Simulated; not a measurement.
# Pd6Ti6Ge5P, a composed functional: a self-consistent calculation at fixed positions

Program: an electronic-structure code (development build), plane waves with its own PAW datasets. The cell is a crystal's, with a point defect. It was generated, and needn't be a real material.

## Input

Lengths are in Å, energies in eV and positions fractional. Keys for the starting density, mixing and convergence are left out.

```yaml
crystal:
  lattice:
    - [6.634419, 0.074548, -0.029907]
    - [-3.269407, 5.344555, 3.552775]
    - [-0.033516, -0.079614, 7.198692]
  atoms:
    - { symbol: Pd, position: [0.246442, 0.960543, 0.270157] }
    - { symbol: Pd, position: [0.280368, 0.974002, 0.776443] }
    - { symbol: Pd, position: [0.732123, 0.710306, 0.390531] }
    - { symbol: Pd, position: [0.726208, 0.728531, 0.874149] }
    - { symbol: Pd, position: [0.99455, 0.263818, 0.095548] }
    - { symbol: Pd, position: [0.967006, 0.244189, 0.619149] }
    - { symbol: Ti, position: [0.584119, 0.023155, 0.00868] }
    - { symbol: Ti, position: [0.595113, 0.022196, 0.505741] }
    - { symbol: Ti, position: [0.413849, 0.414473, 0.291502] }
    - { symbol: Ti, position: [0.406909, 0.438665, 0.769691] }
    - { symbol: Ti, position: [0.00525, 0.585956, 0.208648] }
    - { symbol: Ti, position: [0.011067, 0.588615, 0.705771] }
    - { symbol: Ge, position: [0.32626, 0.666587, 0.428698] }
    - { symbol: P, position: [0.380649, 0.695434, 0.877159] }
    - { symbol: Ge, position: [0.636132, 0.328292, 0.068078] }
    - { symbol: Ge, position: [0.661536, 0.360876, 0.592259] }
    - { symbol: Ge, position: [0.007849, 0.01294, 0.967294] }
    - { symbol: Ge, position: [0.985656, 0.966261, 0.525392] }
kpoints:
  mp_grid: { grid: [3, 4, 3], shift: [0.0, 0.0, 0.0] }
magnetization:
  spin_polarized: false
scf:
  occupations: { method: cold, width: 0.0532 }
  lower_state_search: "off"
hamiltonian:
  pseudopotentials: { kind: paw }
  xc: { exchange: r2scan, correlation: pbe }
total_charge: 2
basis:
  ecutwfc: 500
```

## Result

- Free energy: -79250.8172 eV per cell, -4402.8232 eV per atom (its zero depends on the PAW datasets)
- Energy extrapolated to zero smearing: -79250.8172 eV per cell
- Valence electrons: 253
- k-points at the start of the run: 19
- Spin: not polarised

Electrons near each atom are the smooth valence density's integral over a sphere (radii in Å: Pd 1.40, Ti 1.40, Ge 1.40, P 1.39). The spheres may overlap, only waves up to 11 Å⁻¹ are summed, and the values aren't ionic charges.

| Atom | Electrons |
|---|---|
| Pd 1 | 17.79 |
| Pd 2 | 17.79 |
| Pd 3 | 17.94 |
| Pd 4 | 17.94 |
| Pd 5 | 17.49 |
| Pd 6 | 17.72 |
| Ti 7 | 10.94 |
| Ti 8 | 10.94 |
| Ti 9 | 10.71 |
| Ti 10 | 11.12 |
| Ti 11 | 10.71 |
| Ti 12 | 11.00 |
| Ge 13 | 13.81 |
| P 14 | 5.41 |
| Ge 15 | 13.68 |
| Ge 16 | 14.17 |
| Ge 17 | 13.49 |
| Ge 18 | 13.49 |

Long-wave Fourier components of the smooth valence density, as its integral over the cell times exp(-iG·r), in electrons:

| h k l | d, Å | Re | Im |
|---|---|---|---|
| 0 0 1 | 6.058 | -8.35 | 6.56 |
| 0 1 1 | 5.935 | 11.1 | -8.80 |
| 1 0 0 | 5.716 | 11.9 | 9.61 |
| 1 -1 0 | 5.601 | 9.73 | -10.8 |
| 0 1 0 | 5.420 | 11.7 | -0.08 |
| 1 -1 -1 | 4.899 | 3.52 | -8.13 |
| 1 0 1 | 4.856 | -4.47 | 5.34 |
| 1 0 -1 | 3.694 | 9.39 | -0.02 |
| 1 1 1 | 3.620 | -6.73 | -4.12 |
| 1 -1 1 | 3.613 | 0.46 | 1.03 |
| 0 1 2 | 3.599 | -42.0 | -4.51 |
| 1 -2 -1 | 3.578 | -6.46 | -1.37 |
| 2 -1 0 | 3.316 | 3.43 | 34.2 |
| 0 1 -1 | 3.258 | 3.60 | -17.2 |

This state isn't known to be the ground state.
